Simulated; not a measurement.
# Ir3Se, a composed functional: a self-consistent calculation at fixed positions

Program: an electronic-structure code (development build), plane waves with its own PAW datasets. The cell is a known structure type with other elements put in, at an estimated volume. It was generated, and needn't be a real material.

## Input

Lengths are in Å, energies in eV and positions fractional. Keys for the starting density, mixing and convergence are left out.

```yaml
crystal:
  lattice:
    - [3.99206575, 0.0, 0.0]
    - [0.0, 3.99206575, 0.0]
    - [0.0, 0.0, 3.99206575]
  atoms:
    - { symbol: Ir, position: [0.0, 0.5, 0.5], spin: 1.0 }
    - { symbol: Ir, position: [0.5, 0.0, 0.5], spin: 1.0 }
    - { symbol: Ir, position: [0.5, 0.5, 0.0], spin: 1.0 }
    - { symbol: Se, position: [0.0, 0.0, 0.0], spin: 0.0 }
kpoints:
  mp_grid: { grid: [3, 3, 3], shift: [0, 0, 0] }
magnetization:
  spin_polarized: true
scf:
  occupations: { method: fermi_dirac, width: 0.1388 }
hamiltonian:
  pseudopotentials: { kind: paw }
  xc: { exchange: pbe, correlation: pbe, exx: { coeff: 0.435 } }
basis:
  ecutwfc: 420
```

## Result

The hybrid ran on the mesh above. Its free energy and density were then corrected to a 5×5×5 mesh, by adding the change that a PBE run showed between the two meshes.

- Free energy: -41268.8356 eV per cell, -10317.2089 eV per atom (its zero depends on the PAW datasets)
- Valence electrons: 67
- Spin: collinear
- Total spin moment of the cell: about 0.6 μB

Electrons near each atom are the smooth valence density's integral over a sphere (radii in Å: Ir 1.40, Se 1.40). The spheres may overlap, only waves up to 11 Å⁻¹ are summed, and the values aren't ionic charges. The spin moments are the program's own, from other spheres that don't overlap.

| Atom | Electrons | Spin moment, μB |
|---|---|---|
| Ir 1 | 15.94 | 0.21 |
| Ir 2 | 15.94 | 0.21 |
| Ir 3 | 15.94 | 0.18 |
| Se 4 | 14.81 | -0.02 |

Long-wave Fourier components of the smooth valence density, as its integral over the cell times exp(-iG·r), in electrons:

| h k l | d, Å | Re | Im |
|---|---|---|---|
| 0 0 1 | 3.992 | 0.02 | 0.00 |
| 0 1 1 | 2.823 | 0.95 | 0.00 |
| 0 1 -1 | 2.823 | 0.95 | 0.00 |
| 1 0 1 | 2.823 | 0.95 | 0.00 |
| 1 0 -1 | 2.823 | 0.95 | 0.00 |
| 1 1 0 | 2.823 | 0.94 | 0.00 |
| 1 -1 0 | 2.823 | 0.95 | 0.00 |
| 1 1 1 | 2.305 | 30.3 | 0.00 |
| 1 1 -1 | 2.305 | 30.3 | 0.00 |
| 1 -1 1 | 2.305 | 30.3 | 0.00 |
| 1 -1 -1 | 2.305 | 30.3 | 0.00 |
| 0 0 2 | 1.996 | 24.7 | 0.00 |
| 0 2 0 | 1.996 | 24.7 | 0.00 |
| 2 0 0 | 1.996 | 24.7 | 0.00 |

A later search on this cell and these settings reached a state 1.5 meV per atom lower, so the state above isn't the ground state.
